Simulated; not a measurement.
# Se8Sr4Ge2, PBE: a self-consistent calculation at fixed positions

Program: an electronic-structure code (development build), plane waves with its own PAW datasets. The cell is strained, with displaced atoms. It was generated, and needn't be a real material.

## Input

Lengths are in Å, energies in eV and positions fractional. Keys for the starting density, mixing and convergence are left out.

```yaml
crystal:
  lattice:
    - [-10.217328, -0.032388, -0.049928]
    - [0.001388, -5.395458, 3.577972]
    - [0.034592, 5.461295, 3.671633]
  atoms:
    - { symbol: Se, position: [0.436943, 0.120188, 0.568202] }
    - { symbol: Se, position: [0.560251, 0.54437, 0.118198] }
    - { symbol: Se, position: [0.069624, 0.112039, 0.557389] }
    - { symbol: Se, position: [0.927557, 0.592836, 0.103205] }
    - { symbol: Sr, position: [0.761703, 0.392203, 0.733071] }
    - { symbol: Sr, position: [0.248387, 0.75058, 0.365057] }
    - { symbol: Se, position: [0.744853, 0.873513, 0.661456] }
    - { symbol: Se, position: [0.247607, 0.670322, 0.848001] }
    - { symbol: Ge, position: [0.764286, 0.736847, 0.314693] }
    - { symbol: Ge, position: [0.244619, 0.267548, 0.730592] }
    - { symbol: Se, position: [0.775692, 0.073553, 0.269818] }
    - { symbol: Se, position: [0.262429, 0.30388, 0.11196] }
    - { symbol: Sr, position: [0.016191, 0.006062, 0.002456] }
    - { symbol: Sr, position: [0.508053, 0.962797, 0.011439] }
kpoints:
  mp_grid: { grid: [2, 3, 3], shift: [0.0, 0.5, 0.5] }
magnetization:
  spin_polarized: false
scf:
  occupations: { method: fermi_dirac }
  lower_state_search: "off"
hamiltonian:
  pseudopotentials: { kind: paw }
  xc: pbe
basis:
  ecutwfc: 420
```

## Result

- Free energy: -66534.8039 eV per cell, -4752.4860 eV per atom (its zero depends on the PAW datasets)
- Energy extrapolated to zero smearing: -66534.8039 eV per cell
- Valence electrons: 196
- k-points at the start of the run: 10
- Spin: not polarised

Electrons near each atom are the smooth valence density's integral over a sphere (radii in Å: Se 1.40, Sr 1.40, Ge 1.40). The spheres may overlap, only waves up to 11 Å⁻¹ are summed, and the values aren't ionic charges.

| Atom | Electrons |
|---|---|
| Se 1 | 15.10 |
| Se 2 | 14.99 |
| Se 3 | 15.26 |
| Se 4 | 15.29 |
| Sr 5 | 8.04 |
| Sr 6 | 8.11 |
| Se 7 | 15.29 |
| Se 8 | 15.08 |
| Ge 9 | 13.61 |
| Ge 10 | 13.39 |
| Se 11 | 15.21 |
| Se 12 | 15.13 |
| Sr 13 | 8.03 |
| Sr 14 | 7.98 |

Long-wave Fourier components of the smooth valence density, as the integral over the cell of the density times exp(-iG·r), in electrons:

| h k l | d, Å | Re | Im |
|---|---|---|---|
| 1 0 0 | 10.217 | 2.59 | -0.75 |
| 0 0 1 | 6.078 | 8.76 | -5.01 |
| 0 1 0 | 5.980 | 13.8 | 0.03 |
| 0 1 -1 | 5.428 | -51.7 | 1.68 |
| 1 0 -1 | 5.250 | -27.0 | -7.09 |
| 1 0 1 | 5.197 | 25.0 | -9.29 |
| 1 -1 0 | 5.171 | 32.9 | 6.88 |
| 1 1 0 | 5.150 | -25.2 | 11.5 |
| 2 0 0 | 5.108 | -41.2 | 5.94 |
| 1 1 -1 | 4.805 | 2.36 | 5.36 |
| 1 -1 1 | 4.781 | -5.48 | -7.46 |
| 2 0 -1 | 3.933 | 3.03 | 9.39 |
| 2 -1 0 | 3.893 | 6.75 | 7.74 |
| 2 0 1 | 3.888 | 18.0 | -7.05 |

This state isn't known to be the ground state.
